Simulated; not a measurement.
# S6Tl6B2, a composed functional: a self-consistent calculation at fixed positions

Program: an electronic-structure code (development build), plane waves with its own PAW datasets. The cell matches entry 1511323 of the Crystallography Open Database, at 1.030 times its volume per atom.

## Input

Lengths are in Å, energies in eV and positions fractional. Keys for the starting density, mixing and convergence are left out.

```yaml
crystal:
  lattice:
    - [5.49801869, 0.0, 0.0]
    - [0.0, 9.7952394, 0.0]
    - [-0.95548778, 0.0, 6.68847507]
  atoms:
    - { symbol: S, position: [0.6772, 0.25, 0.4384] }
    - { symbol: S, position: [0.3228, 0.75, 0.5616] }
    - { symbol: Tl, position: [0.7298, 0.5553, 0.329] }
    - { symbol: Tl, position: [0.2702, 0.0553, 0.671] }
    - { symbol: Tl, position: [0.2702, 0.4447, 0.671] }
    - { symbol: Tl, position: [0.7298, 0.9447, 0.329] }
    - { symbol: B, position: [0.396, 0.25, 0.254] }
    - { symbol: B, position: [0.604, 0.75, 0.746] }
    - { symbol: S, position: [0.2461, 0.0858, 0.1722] }
    - { symbol: S, position: [0.7539, 0.5858, 0.8278] }
    - { symbol: S, position: [0.7539, 0.9142, 0.8278] }
    - { symbol: S, position: [0.2461, 0.4142, 0.1722] }
    - { symbol: Tl, position: [0.8232, 0.25, 0.9746] }
    - { symbol: Tl, position: [0.1768, 0.75, 0.0254] }
kpoints:
  mp_grid: { grid: [4, 2, 3], shift: [0.0, 0.0, 0.5] }
magnetization:
  spin_polarized: false
scf:
  occupations: { method: fermi_dirac }
  lower_state_search: "off"
hamiltonian:
  pseudopotentials: { kind: paw }
  xc:
    exchange: { pbe: { weight: 1.0, kappa: 1.004, mu: 0.2541 } }
    correlation: lda
basis:
  ecutwfc: 420
```

## Result

- Free energy: -75521.6794 eV per cell, -5394.4057 eV per atom (its zero depends on the PAW datasets)
- Energy extrapolated to zero smearing: -75521.6793 eV per cell
- Valence electrons: 120
- k-points at the start of the run: 14
- Spin: not polarised

Electrons near each atom are the smooth valence density's integral over a sphere (radii in Å: S 1.32, Tl 1.40, B 1.15). The spheres may overlap, only waves up to 11 Å⁻¹ are summed, and the values aren't ionic charges.

| Atom | Electrons |
|---|---|
| S 1 | 5.47 |
| S 2 | 5.47 |
| Tl 3 | 11.18 |
| Tl 4 | 11.18 |
| Tl 5 | 11.18 |
| Tl 6 | 11.18 |
| B 7 | 3.20 |
| B 8 | 3.20 |
| S 9 | 5.48 |
| S 10 | 5.48 |
| S 11 | 5.48 |
| S 12 | 5.48 |
| Tl 13 | 11.19 |
| Tl 14 | 11.19 |

Long-wave Fourier components of the smooth valence density, as the integral over the cell of the density times exp(-iG·r), in electrons:

| h k l | d, Å | Re | Im |
|---|---|---|---|
| 0 0 1 | 6.689 | 0.75 | 0.00 |
| 0 1 1 | 5.524 | -1.12 | 0.00 |
| 0 1 -1 | 5.524 | 1.12 | 0.00 |
| 1 0 0 | 5.443 | -3.43 | 0.00 |
| 0 2 0 | 4.898 | 5.90 | 0.00 |
| 1 1 0 | 4.758 | 0.58 | 0.00 |
| 1 -1 0 | 4.758 | -0.58 | 0.00 |
| 1 0 -1 | 4.548 | -1.34 | 0.00 |
| 1 1 -1 | 4.125 | 7.30 | 0.00 |
| 1 -1 -1 | 4.125 | -7.30 | 0.00 |
| 1 0 1 | 3.957 | 28.0 | 0.00 |
| 0 2 1 | 3.951 | -19.5 | 0.00 |
| 0 2 -1 | 3.951 | -19.5 | 0.00 |
| 1 1 1 | 3.669 | 14.2 | 0.00 |

This state isn't known to be the ground state.
